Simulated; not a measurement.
# TiFS2, a composed functional: a self-consistent calculation at fixed positions

Program: an electronic-structure code (development build), plane waves with its own PAW datasets. The cell is a known structure type with other elements put in, at an estimated volume. It was generated, and needn't be a real material.

## Input

Lengths are in Å, energies in eV and positions fractional. Keys for the starting density, mixing and convergence are left out.

```yaml
crystal:
  lattice:
    - [1.654069, 2.864929, 0.0]
    - [-1.654069, 2.864929, 0.0]
    - [-1.654069, 0.954973, 6.541891]
  atoms:
    - { symbol: Ti, position: [0.0, 0.0, 0.0], spin: 1.0 }
    - { symbol: F, position: [0.5, 0.0, 0.5] }
    - { symbol: S, position: [0.274, 0.452, 0.822] }
    - { symbol: S, position: [0.726, 0.548, 0.178] }
kpoints:
  mp_grid: { grid: [6, 6, 3], shift: [0, 0, 0] }
magnetization:
  spin_polarized: true
scf:
  occupations: { method: fermi_dirac }
hamiltonian:
  pseudopotentials: { kind: paw }
  xc: { preset: r2scan0, exx: 0.279 }
basis:
  ecutwfc: 500
```

## Result

- Free energy: -5122.9683 eV per cell, -1280.7421 eV per atom (its zero depends on the PAW datasets)
- Energy extrapolated to zero smearing: -5122.9640 eV per cell
- Valence electrons: 31
- k-points at the start of the run: 34
- Spin: collinear
- Total spin moment of the cell: about -1.0 μB

Electrons near each atom are the smooth valence density's integral over a sphere (radii in Å: Ti 1.40, F 0.96, S 1.32). The spheres may overlap, only waves up to 11 Å⁻¹ are summed, and the values aren't ionic charges. The spin moments are the program's own, from other spheres that don't overlap.

| Atom | Electrons | Spin moment, μB |
|---|---|---|
| Ti 1 | 11.86 | 0.05 |
| F 2 | 6.46 | -0.64 |
| S 3 | 5.65 | -0.16 |
| S 4 | 5.65 | -0.16 |

Long-wave Fourier components of the smooth valence density, as its integral over the cell times exp(-iG·r), in electrons:

| h k l | d, Å | Re | Im |
|---|---|---|---|
| 0 0 1 | 6.542 | 8.15 | 0.00 |
| 0 0 2 | 3.271 | 9.87 | 0.00 |
| 1 1 0 | 2.835 | 0.91 | 0.00 |
| 0 1 1 | 2.835 | 0.81 | 0.00 |
| 1 0 0 | 2.835 | 0.91 | 0.00 |
| 1 1 1 | 2.750 | 7.57 | 0.00 |
| 0 1 0 | 2.750 | 7.60 | 0.00 |
| 1 0 -1 | 2.750 | 7.57 | 0.00 |
| 1 1 -1 | 2.474 | 13.6 | 0.00 |
| 0 1 2 | 2.474 | 13.8 | 0.00 |
| 1 0 1 | 2.474 | 13.6 | 0.00 |
| 1 1 2 | 2.314 | -1.02 | 0.00 |
| 0 1 -1 | 2.314 | -0.98 | 0.00 |
| 1 0 -2 | 2.314 | -1.02 | 0.00 |

This state isn't known to be the ground state. A hybrid can settle in a wrong state on a partly filled d or f shell, so these values are doubtful.
